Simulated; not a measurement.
# O6HfRh2H6, a composed functional: a self-consistent calculation at fixed positions

Program: an electronic-structure code (development build), plane waves with its own PAW datasets. The cell is a known structure type with other elements put in, then strained and with its atoms displaced. It was generated, and needn't be a real material.

## Input

Lengths are in Å, energies in eV and positions fractional. Keys for the starting density, mixing and convergence are left out.

```yaml
crystal:
  lattice:
    - [2.898596, 1.694289, 4.519718]
    - [-3.025554, 1.729428, 4.587314]
    - [-0.033048, -3.310832, 4.512216]
  atoms:
    - { symbol: O, position: [0.58294, 0.876379, 0.26283] }
    - { symbol: O, position: [0.309756, 0.581578, 0.873819] }
    - { symbol: O, position: [0.851772, 0.279744, 0.604591] }
    - { symbol: O, position: [0.418174, 0.144955, 0.70913] }
    - { symbol: O, position: [0.709124, 0.423478, 0.121261] }
    - { symbol: O, position: [0.161144, 0.719529, 0.379625] }
    - { symbol: Hf, position: [0.497256, 0.505998, 0.507686] }
    - { symbol: Rh, position: [0.826393, 0.838308, 0.813062] }
    - { symbol: Rh, position: [0.159642, 0.183396, 0.156921] }
    - { symbol: H, position: [0.631943, 0.927799, 0.354806] }
    - { symbol: H, position: [0.341527, 0.652078, 0.948792] }
    - { symbol: H, position: [0.963541, 0.361233, 0.63292] }
    - { symbol: H, position: [0.36465, 0.06462, 0.627029] }
    - { symbol: H, position: [0.637066, 0.345313, 0.066075] }
    - { symbol: H, position: [0.064037, 0.608932, 0.360351] }
kpoints:
  mp_grid: { grid: [4, 4, 4], shift: [0.0, 0.0, 0.5] }
magnetization:
  spin_polarized: false
scf:
  occupations: { method: fermi_dirac }
  lower_state_search: "off"
hamiltonian:
  pseudopotentials: { kind: paw }
  xc:
    exchange: { pbe: { weight: 1.0, kappa: 0.962, mu: 0.1409 } }
    correlation: pbesol
basis:
  ecutwfc: 420
```

## Result

- Free energy: -31798.1071 eV per cell, -2119.8738 eV per atom (its zero depends on the PAW datasets)
- Energy extrapolated to zero smearing: -31797.8971 eV per cell
- Valence electrons: 102
- k-points at the start of the run: 32
- Spin: not polarised

Electrons near each atom are the smooth valence density's integral over a sphere (radii in Å: O 0.95, Hf 1.40, Rh 1.40, H 0.66). The spheres may overlap, only waves up to 11 Å⁻¹ are summed, and the values aren't ionic charges.

| Atom | Electrons |
|---|---|
| O 1 | 5.95 |
| O 2 | 6.04 |
| O 3 | 5.83 |
| O 4 | 5.87 |
| O 5 | 5.88 |
| O 6 | 5.79 |
| Hf 7 | 24.84 |
| Rh 8 | 15.90 |
| Rh 9 | 15.90 |
| H 10 | 1.31 |
| H 11 | 1.54 |
| H 12 | 0.89 |
| H 13 | 1.00 |
| H 14 | 1.13 |
| H 15 | 0.82 |

Long-wave Fourier components of the smooth valence density, as its integral over the cell times exp(-iG·r), in electrons:

| h k l | d, Å | Re | Im |
|---|---|---|---|
| 0 1 0 | 4.844 | -13.5 | -0.45 |
| 1 0 0 | 4.738 | -14.6 | 0.05 |
| 0 0 1 | 4.687 | -11.1 | 1.67 |
| 1 1 1 | 4.538 | -46.5 | -0.31 |
| 0 1 1 | 4.092 | 9.99 | -1.44 |
| 1 1 0 | 4.073 | 11.0 | -0.16 |
| 1 0 1 | 4.042 | 7.62 | -2.10 |
| 1 -1 0 | 2.961 | 25.4 | 3.85 |
| 0 1 -1 | 2.929 | 22.5 | -1.71 |
| 1 0 -1 | 2.900 | 26.7 | 0.73 |
| 1 2 1 | 2.874 | 4.62 | -1.03 |
| 2 1 1 | 2.812 | 5.02 | -2.82 |
| 1 1 2 | 2.796 | 5.80 | -2.48 |
| 1 -1 1 | 2.507 | -1.06 | 3.17 |

This state isn't known to be the ground state.
